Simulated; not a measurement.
# Pb2CoTeO6, PBE: a self-consistent calculation at fixed positions

Program: an electronic-structure code (development build), plane waves with its own PAW datasets. The cell is strained, with displaced atoms. It was generated, and needn't be a real material.

## Input

Lengths are in Å, energies in eV and positions fractional. Keys for the starting density, mixing and convergence are left out.

```yaml
crystal:
  lattice:
    - [-2.844899, 2.841134, 4.009981]
    - [2.866147, -2.838674, 4.023269]
    - [2.864714, 2.858489, -4.00824]
  atoms:
    - { symbol: Pb, position: [0.286356, 0.731923, 0.501241] }
    - { symbol: Pb, position: [0.727796, 0.257004, 0.472937] }
    - { symbol: Co, position: [0.05346, 0.986702, 0.023604] }
    - { symbol: Te, position: [0.506288, 0.481684, 0.955422] }
    - { symbol: O, position: [0.299465, 0.273079, 0.54755] }
    - { symbol: O, position: [0.320437, 0.706716, 0.012045] }
    - { symbol: O, position: [0.714859, 0.725337, 0.435195] }
    - { symbol: O, position: [0.737231, 0.278077, 0.981763] }
    - { symbol: O, position: [0.33039, 0.302897, 0.051986] }
    - { symbol: O, position: [0.729515, 0.73534, 0.001157] }
kpoints:
  mp_grid: { grid: [4, 4, 5], shift: [0.5, 0.0, 0.5] }
magnetization:
  spin_polarized: false
scf:
  occupations: { method: fermi_dirac }
  lower_state_search: "off"
hamiltonian:
  pseudopotentials: { kind: paw }
  xc: pbe
basis:
  ecutwfc: 420
```

## Result

- Free energy: -39311.2341 eV per cell, -3931.1234 eV per atom (its zero depends on the PAW datasets)
- Energy extrapolated to zero smearing: -39311.1287 eV per cell
- Valence electrons: 97
- k-points at the start of the run: 40
- Spin: not polarised

Electrons near each atom are the smooth valence density's integral over a sphere (radii in Å: Pb 1.40, Co 1.39, Te 1.40, O 0.95). The spheres may overlap, only waves up to 11 Å⁻¹ are summed, and the values aren't ionic charges.

| Atom | Electrons |
|---|---|
| Pb 1 | 11.73 |
| Pb 2 | 11.78 |
| Co 3 | 16.01 |
| Te 4 | 17.68 |
| O 5 | 6.00 |
| O 6 | 5.95 |
| O 7 | 5.66 |
| O 8 | 5.83 |
| O 9 | 5.76 |
| O 10 | 5.85 |

Long-wave Fourier components of the smooth valence density, as its integral over the cell times exp(-iG·r), in electrons:

| h k l | d, Å | Re | Im |
|---|---|---|---|
| 0 1 0 | 4.677 | -5.33 | -0.02 |
| 1 0 -1 | 4.654 | 0.43 | 1.24 |
| 1 0 0 | 4.650 | -10.9 | -2.82 |
| 0 1 -1 | 4.647 | -0.42 | 5.09 |
| 0 0 1 | 4.055 | 16.6 | -2.49 |
| 1 -1 0 | 4.027 | 17.3 | -5.14 |
| 1 1 -1 | 4.017 | 17.1 | -3.24 |
| 1 -1 -1 | 2.865 | 25.8 | -5.47 |
| 1 1 0 | 2.860 | 28.1 | -1.07 |
| 1 -1 1 | 2.850 | 25.4 | -5.91 |
| 0 2 -1 | 2.849 | 26.8 | 2.85 |
| 1 1 -2 | 2.848 | 25.4 | -6.44 |
| 2 0 -1 | 2.839 | 25.5 | -8.13 |
| 0 1 1 | 2.449 | 3.99 | -2.68 |

This state isn't known to be the ground state.
